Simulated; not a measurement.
# Si2Al2Sr3, a composed functional: a self-consistent calculation at fixed positions

Program: an electronic-structure code (development build), plane waves with its own PAW datasets. The cell matches entry 7221268 of the Crystallography Open Database, at 0.987 times its volume per atom.

## Input

Lengths are in Å, energies in eV and positions fractional. Keys for the starting density, mixing and convergence are left out.

```yaml
crystal:
  lattice:
    - [0.0, 0.0, 4.804153]
    - [4.052415, 0.0, 0.0]
    - [2.026208, 9.454474, -2.402077]
  atoms:
    - { symbol: Si, position: [0.361, 0.639, 0.722] }
    - { symbol: Si, position: [0.639, 0.361, 0.278] }
    - { symbol: Al, position: [0.434, 0.066, 0.868] }
    - { symbol: Al, position: [0.566, 0.934, 0.132] }
    - { symbol: Sr, position: [0.0, 0.5, 0.0] }
    - { symbol: Sr, position: [0.185, 0.815, 0.37] }
    - { symbol: Sr, position: [0.815, 0.185, 0.63] }
kpoints:
  mp_grid: { grid: [4, 5, 2], shift: [0.5, 0.5, 0.0] }
magnetization:
  spin_polarized: false
scf:
  occupations: { method: cold, width: 0.1009 }
  lower_state_search: "off"
hamiltonian:
  pseudopotentials: { kind: paw }
  xc: { exchange: r2scan, correlation: pbesol }
basis:
  ecutwfc: 500
```

## Result

- Free energy: -13057.0722 eV per cell, -1865.2960 eV per atom (its zero depends on the PAW datasets)
- Energy extrapolated to zero smearing: -13057.0729 eV per cell
- Valence electrons: 44
- k-points at the start of the run: 20
- Spin: not polarised

Electrons near each atom are the smooth valence density's integral over a sphere (radii in Å: Si 1.40, Al 1.40, Sr 1.40). The spheres may overlap, only waves up to 11 Å⁻¹ are summed, and the values aren't ionic charges.

| Atom | Electrons |
|---|---|
| Si 1 | 3.37 |
| Si 2 | 3.37 |
| Al 3 | 2.26 |
| Al 4 | 2.26 |
| Sr 5 | 8.05 |
| Sr 6 | 8.05 |
| Sr 7 | 8.05 |

Long-wave Fourier components of the smooth valence density, as its integral over the cell times exp(-iG·r), in electrons:

| h k l | d, Å | Re | Im |
|---|---|---|---|
| 0 0 1 | 9.454 | -1.03 | 0.00 |
| 0 0 2 | 4.727 | 0.90 | 0.00 |
| 1 0 0 | 4.656 | 6.15 | 0.00 |
| 1 0 -1 | 4.656 | 6.15 | 0.00 |
| 0 1 0 | 3.962 | -1.63 | 0.00 |
| 0 1 1 | 3.962 | -1.63 | 0.00 |
| 1 0 1 | 3.821 | -2.46 | 0.00 |
| 1 0 -2 | 3.821 | -2.46 | 0.00 |
| 0 1 2 | 3.409 | -11.8 | 0.00 |
| 0 1 -1 | 3.409 | -11.8 | 0.00 |
| 0 0 3 | 3.151 | 13.0 | 0.00 |
| 1 -1 -1 | 3.098 | 6.13 | 0.00 |
| 1 1 0 | 3.098 | 6.13 | 0.00 |
| 1 0 2 | 2.972 | 13.9 | 0.00 |

This state isn't known to be the ground state.
